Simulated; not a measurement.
# ErSi2Ir2, PBEsol: a self-consistent calculation at fixed positions

Program: an electronic-structure code (development build), plane waves with its own PAW datasets. The cell is a known structure type with other elements put in, then strained and with its atoms displaced. It was generated, and needn't be a real material.

## Input

Lengths are in Å, energies in eV and positions fractional. Keys for the starting density, mixing and convergence are left out.

```yaml
crystal:
  lattice:
    - [-0.008768, 4.082123, -0.003356]
    - [4.122175, -0.008768, -0.009885]
    - [2.068264, 2.040602, -4.840674]
  atoms:
    - { symbol: Er, position: [0.028124, 0.990516, 0.005535] }
    - { symbol: Si, position: [0.379929, 0.374909, 0.274019] }
    - { symbol: Si, position: [0.612515, 0.597301, 0.758535] }
    - { symbol: Ir, position: [0.747497, 0.241078, 0.500264] }
    - { symbol: Ir, position: [0.207326, 0.747885, 0.526793] }
kpoints:
  mp_grid: { grid: [5, 5, 4], shift: [0.0, 0.5, 0.0] }
magnetization:
  spin_polarized: false
scf:
  occupations: { method: fermi_dirac, width: 0.0592 }
  lower_state_search: "off"
hamiltonian:
  pseudopotentials: { kind: paw }
  xc: pbesol
basis:
  ecutwfc: 420
```

## Result

- Free energy: -36818.2378 eV per cell, -7363.6476 eV per atom (its zero depends on the PAW datasets)
- Energy extrapolated to zero smearing: -36818.0935 eV per cell
- Valence electrons: 64
- k-points at the start of the run: 51
- Spin: not polarised

Electrons near each atom are the smooth valence density's integral over a sphere (radii in Å: Er 1.40, Si 1.40, Ir 1.40). The spheres may overlap, only waves up to 11 Å⁻¹ are summed, and the values aren't ionic charges.

| Atom | Electrons |
|---|---|
| Er 1 | 20.06 |
| Si 2 | 4.18 |
| Si 3 | 4.17 |
| Ir 4 | 16.38 |
| Ir 5 | 16.37 |

Long-wave Fourier components of the smooth valence density, as its integral over the cell times exp(-iG·r), in electrons:

| h k l | d, Å | Re | Im |
|---|---|---|---|
| 0 0 1 | 4.834 | -9.11 | 1.70 |
| 0 1 1 | 3.798 | 11.9 | 0.57 |
| 0 1 0 | 3.785 | 14.3 | 0.77 |
| 1 0 1 | 3.763 | 12.9 | -3.37 |
| 1 0 0 | 3.758 | 16.6 | -2.56 |
| 1 -1 0 | 2.907 | -3.21 | -5.57 |
| 1 1 1 | 2.894 | -3.23 | -3.93 |
| 0 1 2 | 2.545 | 17.0 | -0.66 |
| 0 1 -1 | 2.533 | 14.6 | 1.49 |
| 1 0 2 | 2.531 | 12.7 | -3.30 |
| 1 0 -1 | 2.527 | 10.2 | -2.51 |
| 1 -1 -1 | 2.494 | 27.7 | 0.48 |
| 1 -1 1 | 2.489 | 28.2 | -2.99 |
| 1 1 2 | 2.488 | 28.2 | -2.20 |

This state isn't known to be the ground state.
